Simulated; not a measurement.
# RbLaS2, r2SCAN: a self-consistent calculation at fixed positions

Program: an electronic-structure code (development build), plane waves with its own PAW datasets. The cell is a known structure type with other elements put in, at an estimated volume. It was generated, and needn't be a real material.

## Input

Lengths are in Å, energies in eV and positions fractional. Keys for the starting density, mixing and convergence are left out.

```yaml
crystal:
  lattice:
    - [4.175546, 0.0, 0.0]
    - [-2.087773, 3.616141, 0.0]
    - [-2.087773, 1.205384, 7.770316]
  atoms:
    - { symbol: Rb, position: [0.0, 0.0, 0.0] }
    - { symbol: La, position: [0.5, 0.5, 0.5] }
    - { symbol: S, position: [0.2324, 0.7676, 0.6972] }
    - { symbol: S, position: [0.7676, 0.2324, 0.3028] }
kpoints:
  mp_grid: { grid: [5, 5, 3], shift: [0.5, 0.5, 0.0] }
magnetization:
  spin_polarized: false
scf:
  occupations: { method: fermi_dirac, width: 0.0674 }
  lower_state_search: "off"
hamiltonian:
  pseudopotentials: { kind: paw }
  xc: r2scan
basis:
  ecutwfc: 500
```

## Result

- Free energy: -11362.9397 eV per cell, -2840.7349 eV per atom (its zero depends on the PAW datasets)
- Energy extrapolated to zero smearing: -11362.9397 eV per cell
- Valence electrons: 32
- k-points at the start of the run: 24
- Spin: not polarised

Electrons near each atom are the smooth valence density's integral over a sphere (radii in Å: Rb 1.40, La 1.40, S 1.32). The spheres may overlap, only waves up to 11 Å⁻¹ are summed, and the values aren't ionic charges.

| Atom | Electrons |
|---|---|
| Rb 1 | 7.48 |
| La 2 | 8.19 |
| S 3 | 5.42 |
| S 4 | 5.42 |

Long-wave Fourier components of the smooth valence density, as its integral over the cell times exp(-iG·r), in electrons:

| h k l | d, Å | Re | Im |
|---|---|---|---|
| 0 0 1 | 7.770 | -4.95 | 0.00 |
| 0 0 2 | 3.885 | 5.04 | 0.00 |
| 1 0 0 | 3.573 | 0.75 | 0.00 |
| 1 -1 -1 | 3.573 | 0.75 | 0.00 |
| 0 1 0 | 3.573 | 0.75 | 0.00 |
| 1 0 -1 | 3.454 | 3.29 | 0.00 |
| 1 -1 0 | 3.454 | 3.29 | 0.00 |
| 0 1 1 | 3.454 | 3.29 | 0.00 |
| 1 0 1 | 3.073 | 13.6 | 0.00 |
| 1 -1 -2 | 3.073 | 13.6 | 0.00 |
| 0 1 -1 | 3.073 | 13.6 | 0.00 |
| 0 1 2 | 2.857 | 2.83 | 0.00 |
| 1 0 -2 | 2.857 | 2.83 | 0.00 |
| 1 -1 1 | 2.857 | 2.83 | 0.00 |

This state isn't known to be the ground state.
